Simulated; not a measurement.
# IrRb2F6, r2SCAN: a self-consistent calculation at fixed positions

Program: an electronic-structure code (development build), plane waves with its own PAW datasets. The cell is a known structure type with other elements put in, at an estimated volume. It was generated, and needn't be a real material.

## Input

Lengths are in Å, energies in eV and positions fractional. Keys for the starting density, mixing and convergence are left out.

```yaml
crystal:
  lattice:
    - [6.186253, 0.0, 0.0]
    - [-3.093126, 5.357455, 0.0]
    - [0.0, 0.0, 4.963591]
  atoms:
    - { symbol: Ir, position: [0.0, 0.0, 0.5] }
    - { symbol: Rb, position: [0.6667, 0.3333, 0.19957] }
    - { symbol: Rb, position: [0.3333, 0.6667, 0.80043] }
    - { symbol: F, position: [0.1497, 0.2995, 0.2862] }
    - { symbol: F, position: [0.7005, 0.8502, 0.2862] }
    - { symbol: F, position: [0.1498, 0.8503, 0.2862] }
    - { symbol: F, position: [0.2995, 0.1497, 0.7138] }
    - { symbol: F, position: [0.8502, 0.7005, 0.7138] }
    - { symbol: F, position: [0.8503, 0.1498, 0.7138] }
kpoints:
  mp_grid: { grid: [4, 4, 4], shift: [0.0, 0.0, 0.5] }
magnetization:
  spin_polarized: false
scf:
  occupations: { method: fermi_dirac }
  lower_state_search: "off"
hamiltonian:
  pseudopotentials: { kind: paw }
  xc: r2scan
basis:
  ecutwfc: 500
```

## Result

- Free energy: -23367.4038 eV per cell, -2596.3782 eV per atom (its zero depends on the PAW datasets)
- Energy extrapolated to zero smearing: -23367.2728 eV per cell
- Valence electrons: 77
- k-points at the start of the run: 20
- Spin: not polarised

Electrons near each atom are the smooth valence density's integral over a sphere (radii in Å: Ir 1.40, Rb 1.40, F 0.96). The spheres may overlap, only waves up to 11 Å⁻¹ are summed, and the values aren't ionic charges.

| Atom | Electrons |
|---|---|
| Ir 1 | 16.68 |
| Rb 2 | 7.43 |
| Rb 3 | 7.43 |
| F 4 | 6.75 |
| F 5 | 6.75 |
| F 6 | 6.75 |
| F 7 | 6.75 |
| F 8 | 6.75 |
| F 9 | 6.75 |

Long-wave Fourier components of the smooth valence density, as its integral over the cell times exp(-iG·r), in electrons:

| h k l | d, Å | Re | Im |
|---|---|---|---|
| 0 1 0 | 5.357 | 18.6 | 0.00 |
| 1 0 0 | 5.357 | 18.6 | 0.00 |
| 1 -1 0 | 5.357 | 18.6 | 0.00 |
| 0 0 1 | 4.964 | -18.1 | 0.00 |
| 0 1 1 | 3.641 | -15.9 | 0.00 |
| 0 1 -1 | 3.641 | -14.5 | 0.00 |
| 1 0 1 | 3.641 | -14.5 | 0.00 |
| 1 0 -1 | 3.641 | -15.9 | 0.00 |
| 1 -1 1 | 3.641 | -15.9 | 0.00 |
| 1 -1 -1 | 3.641 | -14.5 | 0.00 |
| 1 1 0 | 3.093 | 8.58 | -0.01 |
| 1 -2 0 | 3.093 | 8.58 | -0.01 |
| 2 -1 0 | 3.093 | 8.58 | 0.01 |
| 0 2 0 | 2.679 | -9.54 | 0.00 |

This state isn't known to be the ground state.
